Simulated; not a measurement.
# Cl, r2SCAN: a self-consistent calculation at fixed positions

Program: an electronic-structure code (development build), plane waves with its own PAW datasets. The system is an isolated atom, molecule or cluster in a periodic box.

## Input

Lengths are in Å, energies in eV and positions fractional. Keys for the starting density, mixing and convergence are left out.

```yaml
crystal:
  lattice:
    - [10.860904, 0.0, 0.0]
    - [0.0, 9.131389, 0.0]
    - [0.0, 0.0, 10.434566]
  atoms:
    - { symbol: Cl, position: [0.479126, 0.163522, 0.886153] }
kpoints:
  mp_grid: { grid: [1, 1, 1], shift: [0.0, 0.0, 0.0] }
magnetization:
  spin_polarized: false
scf:
  occupations: { method: fermi_dirac, width: 0.1002 }
  lower_state_search: "off"
hamiltonian:
  pseudopotentials: { kind: paw }
  xc: r2scan
basis:
  ecutwfc: 500
```

## Result

- Free energy: -1081.8350 eV per cell, -1081.8350 eV per atom (its zero depends on the PAW datasets)
- Energy extrapolated to zero smearing: -1081.6996 eV per cell
- Valence electrons: 7
- k-points at the start of the run: 1
- Spin: not polarised

Electrons near each atom are the smooth valence density's integral over a sphere (radii in Å: Cl 1.28). The spheres may overlap, only waves up to 11 Å⁻¹ are summed, and the values aren't ionic charges.

| Atom | Electrons |
|---|---|
| Cl 1 | 5.83 |

Long-wave Fourier components of the smooth valence density, as its integral over the cell times exp(-iG·r), in electrons:

| h k l | d, Å | Re | Im |
|---|---|---|---|
| 1 0 0 | 10.861 | -6.55 | -0.86 |
| 0 0 1 | 10.435 | 4.96 | 4.32 |
| 0 1 0 | 9.131 | 3.34 | -5.52 |
| 1 0 1 | 7.525 | -4.12 | -4.65 |
| 1 0 -1 | 7.525 | -5.18 | 3.43 |
| 1 1 0 | 6.989 | -3.81 | 4.76 |
| 1 -1 0 | 6.989 | -2.44 | -5.59 |
| 0 1 1 | 6.872 | 5.78 | -1.86 |
| 0 1 -1 | 6.872 | -1.04 | -5.98 |
| 1 1 1 | 5.807 | -5.64 | 1.03 |
| 1 1 -1 | 5.807 | 0.23 | 5.74 |
| 1 -1 1 | 5.807 | 1.71 | -5.48 |
| 1 -1 -1 | 5.807 | -5.18 | -2.46 |
| 2 0 0 | 5.431 | 5.39 | 1.45 |

This state isn't known to be the ground state.
